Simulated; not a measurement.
# Cu4Y2, PBEsol with spin-orbit coupling: a self-consistent calculation at fixed positions

Program: an electronic-structure code (development build), plane waves with its own PAW datasets. The cell matches entry 2310298 of the Crystallography Open Database, at 1.019 times its volume per atom.

## Input

Lengths are in Å, energies in eV and positions fractional. Keys for the starting density, mixing and convergence are left out.

```yaml
crystal:
  lattice:
    - [-2.16748116, 3.46706423, 3.67435351]
    - [2.16748116, -3.46706423, 3.67435351]
    - [2.16748116, 3.46706423, -3.67435351]
  atoms:
    - { symbol: Cu, position: [0.214, 0.162, 0.052], spin: 1, spin_axis: [0.39429, 0.63069, -0.6684] }
    - { symbol: Cu, position: [0.61, 0.162, 0.448], spin: 1, spin_axis: [0.39429, 0.63069, -0.6684] }
    - { symbol: Cu, position: [0.786, 0.838, 0.948], spin: 1, spin_axis: [0.39429, 0.63069, -0.6684] }
    - { symbol: Cu, position: [0.39, 0.838, 0.552], spin: 1, spin_axis: [0.39429, 0.63069, -0.6684] }
    - { symbol: "Y", position: [0.796, 0.546, 0.25] }
    - { symbol: "Y", position: [0.204, 0.454, 0.75] }
kpoints:
  mp_grid: { grid: [4, 5, 5], shift: [0.5, 0.0, 0.0] }
magnetization:
  noncollinear: true
  spin_orbit: true
scf:
  occupations: { method: cold, width: 0.1889 }
hamiltonian:
  pseudopotentials: { kind: paw_fr }
  xc: pbesol
basis:
  ecutwfc: 420
```

## Result

- Free energy: -33949.4552 eV per cell, -5658.2425 eV per atom (its zero depends on the PAW datasets)
- Energy extrapolated to zero smearing: -33949.4556 eV per cell
- Valence electrons: 98
- k-points at the start of the run: 50
- Spin: spinor wavefunctions, with every site's spin moment under 0.01 μB

Electrons near each atom are the smooth valence density's integral over a sphere (radii in Å: Cu 1.40, Y 1.40). The spheres may overlap, only waves up to 11 Å⁻¹ are summed, and the values aren't ionic charges.

| Atom | Electrons |
|---|---|
| Cu 1 | 18.64 |
| Cu 2 | 18.64 |
| Cu 3 | 18.64 |
| Cu 4 | 18.64 |
| Y 5 | 8.86 |
| Y 6 | 8.86 |

Long-wave Fourier components of the smooth valence density, as its integral over the cell times exp(-iG·r), in electrons:

| h k l | d, Å | Re | Im |
|---|---|---|---|
| 0 1 -1 | 5.043 | 14.1 | 0.00 |
| 1 0 0 | 5.043 | -14.1 | 0.00 |
| 0 1 0 | 3.734 | 20.9 | 0.00 |
| 1 0 -1 | 3.734 | 20.9 | 0.00 |
| 1 1 -1 | 3.674 | -17.5 | 0.00 |
| 1 -1 1 | 3.467 | 37.0 | 0.00 |
| 0 2 -1 | 2.599 | 20.2 | 0.00 |
| 1 1 0 | 2.599 | -20.2 | 0.00 |
| 2 0 -1 | 2.599 | -20.2 | 0.00 |
| 1 1 -2 | 2.599 | 20.2 | 0.00 |
| 0 1 -2 | 2.541 | 30.3 | 0.00 |
| 1 0 1 | 2.541 | 30.3 | 0.00 |
| 1 -2 1 | 2.541 | 30.4 | 0.00 |
| 2 -1 0 | 2.541 | 30.3 | 0.00 |

This state isn't known to be the ground state.
